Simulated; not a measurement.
# Li2Co2O4ReS, r2SCAN: a self-consistent calculation at fixed positions

Program: an electronic-structure code (development build), plane waves with its own PAW datasets. The cell is a stack of two films. It was generated, and needn't be a real material.

## Input

Lengths are in Å, energies in eV and positions fractional. Keys for the starting density, mixing and convergence are left out.

```yaml
crystal:
  lattice:
    - [3.148827, -0.108857, 0.059101]
    - [-0.559766, -4.099155, -0.059625]
    - [0.170082, 0.10226, 8.847836]
  atoms:
    - { symbol: Li, position: [0.85039, 0.795919, 0.238872] }
    - { symbol: Li, position: [0.300114, 0.715331, 0.518457] }
    - { symbol: Co, position: [0.125349, 0.294425, 0.088527] }
    - { symbol: Co, position: [0.644765, 0.259596, 0.369161] }
    - { symbol: O, position: [0.724187, 0.556438, 0.037727] }
    - { symbol: O, position: [0.165204, 0.453454, 0.310125] }
    - { symbol: O, position: [0.448058, 0.088718, 0.177095] }
    - { symbol: O, position: [0.955502, 0.983066, 0.425502] }
    - { symbol: Re, position: [0.7243, 0.824036, 0.867473] }
    - { symbol: S, position: [0.203955, 0.239115, 0.700922] }
kpoints:
  mp_grid: { grid: [6, 5, 2], shift: [0.5, 0.0, 0.0] }
magnetization:
  spin_polarized: false
scf:
  occupations: { method: fermi_dirac }
  lower_state_search: "off"
hamiltonian:
  pseudopotentials: { kind: paw }
  xc: r2scan
basis:
  ecutwfc: 500
```

## Result

- Free energy: -24728.1929 eV per cell, -2472.8193 eV per atom (its zero depends on the PAW datasets)
- Energy extrapolated to zero smearing: -24728.0657 eV per cell
- Valence electrons: 85
- k-points at the start of the run: 30
- Spin: not polarised

Electrons near each atom are the smooth valence density's integral over a sphere (radii in Å: Li 1.40, Co 1.39, O 0.95, Re 1.40, S 1.32). The spheres may overlap, only waves up to 11 Å⁻¹ are summed, and the values aren't ionic charges.

| Atom | Electrons |
|---|---|
| Li 1 | 4.20 |
| Li 2 | 3.22 |
| Co 3 | 17.88 |
| Co 4 | 18.12 |
| O 5 | 5.79 |
| O 6 | 5.77 |
| O 7 | 5.81 |
| O 8 | 5.78 |
| Re 9 | 13.34 |
| S 10 | 5.12 |

Long-wave Fourier components of the smooth valence density, as its integral over the cell times exp(-iG·r), in electrons:

| h k l | d, Å | Re | Im |
|---|---|---|---|
| 0 0 1 | 8.841 | 8.71 | -22.1 |
| 0 0 2 | 4.420 | 1.66 | 10.6 |
| 0 1 0 | 4.115 | 0.33 | -19.7 |
| 0 1 -1 | 3.767 | 16.8 | -1.18 |
| 0 1 1 | 3.696 | -25.8 | 8.61 |
| 1 0 0 | 3.133 | 3.00 | 6.79 |
| 0 1 -2 | 3.050 | 4.29 | -4.53 |
| 1 0 1 | 2.986 | 2.50 | -2.93 |
| 0 1 2 | 2.975 | -9.96 | 6.30 |
| 0 0 3 | 2.947 | 4.24 | -18.8 |
| 1 0 -1 | 2.921 | 7.49 | -1.84 |
| 1 -1 0 | 2.623 | 7.07 | 5.23 |
| 1 0 2 | 2.599 | -17.3 | -6.88 |
| 1 -1 1 | 2.546 | 9.05 | 16.8 |

This state isn't known to be the ground state.
